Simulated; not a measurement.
# Cu4Br3CaB6, RPBE: a self-consistent calculation at fixed positions

Program: an electronic-structure code (development build), plane waves with its own PAW datasets. The cell is a crystal's, with a point defect. It was generated, and needn't be a real material.

## Input

Lengths are in Å, energies in eV and positions fractional. Keys for the starting density, mixing and convergence are left out.

```yaml
crystal:
  lattice:
    - [-3.786119, 3.792747, 3.75959]
    - [3.84505, -3.788152, 3.813926]
    - [3.767751, 3.769784, -3.754995]
  atoms:
    - { symbol: Cu, position: [0.553217, 0.551967, 0.564999] }
    - { symbol: Cu, position: [0.505558, 0.009375, 0.971216] }
    - { symbol: Cu, position: [0.946176, 0.47547, 0.98727] }
    - { symbol: Cu, position: [0.981305, 0.94089, 0.493951] }
    - { symbol: Br, position: [0.05457, 0.06698, 0.027603] }
    - { symbol: Br, position: [0.515468, 0.019995, 0.475231] }
    - { symbol: Ca, position: [0.457274, 0.491425, 0.002791] }
    - { symbol: Br, position: [0.026177, 0.500688, 0.533229] }
    - { symbol: B, position: [0.268594, 0.585548, 0.31685] }
    - { symbol: B, position: [0.732615, 0.921768, 0.160389] }
    - { symbol: B, position: [0.326538, 0.290057, 0.609568] }
    - { symbol: B, position: [0.179309, 0.743427, 0.956786] }
    - { symbol: B, position: [0.570594, 0.321282, 0.268818] }
    - { symbol: B, position: [0.923176, 0.187341, 0.732466] }
kpoints:
  mp_grid: { grid: [4, 4, 4], shift: [0.5, 0.0, 0.5] }
magnetization:
  spin_polarized: false
scf:
  occupations: { method: fermi_dirac }
  lower_state_search: "off"
hamiltonian:
  pseudopotentials: { kind: paw }
  xc: rpbe
total_charge: -1
basis:
  ecutwfc: 420
```

## Result

- Free energy: -37625.7504 eV per cell, -2687.5536 eV per atom (its zero depends on the PAW datasets)
- Energy extrapolated to zero smearing: -37625.6265 eV per cell
- Valence electrons: 126
- k-points at the start of the run: 32
- Spin: not polarised

Electrons near each atom are the smooth valence density's integral over a sphere (radii in Å: Cu 1.40, Br 1.40, Ca 1.40, B 1.15). The spheres may overlap, only waves up to 11 Å⁻¹ are summed, and the values aren't ionic charges.

| Atom | Electrons |
|---|---|
| Cu 1 | 18.68 |
| Cu 2 | 18.71 |
| Cu 3 | 18.81 |
| Cu 4 | 18.53 |
| Br 5 | 6.10 |
| Br 6 | 6.13 |
| Ca 7 | 8.85 |
| Br 8 | 6.11 |
| B 9 | 2.43 |
| B 10 | 2.49 |
| B 11 | 2.53 |
| B 12 | 2.48 |
| B 13 | 2.48 |
| B 14 | 2.63 |

Long-wave Fourier components of the smooth valence density, as its integral over the cell times exp(-iG·r), in electrons:

| h k l | d, Å | Re | Im |
|---|---|---|---|
| 0 1 0 | 5.411 | -4.20 | 3.00 |
| 1 -1 0 | 5.378 | 2.39 | -2.39 |
| 1 0 0 | 5.354 | -3.70 | 7.73 |
| 0 0 1 | 5.352 | 4.28 | 7.88 |
| 0 1 -1 | 5.348 | -3.04 | -5.90 |
| 1 0 -1 | 5.327 | -2.80 | 0.69 |
| 1 -1 -1 | 3.806 | -45.4 | 0.67 |
| 1 1 -1 | 3.786 | -45.1 | -5.56 |
| 1 -1 1 | 3.781 | -45.6 | 3.19 |
| 1 -2 0 | 3.122 | -3.48 | -10.6 |
| 0 1 1 | 3.113 | -2.39 | -16.3 |
| 0 2 -1 | 3.111 | 3.61 | -4.51 |
| 1 1 0 | 3.108 | 1.22 | -2.95 |
| 1 -2 1 | 3.103 | -1.49 | 2.92 |

This state isn't known to be the ground state.
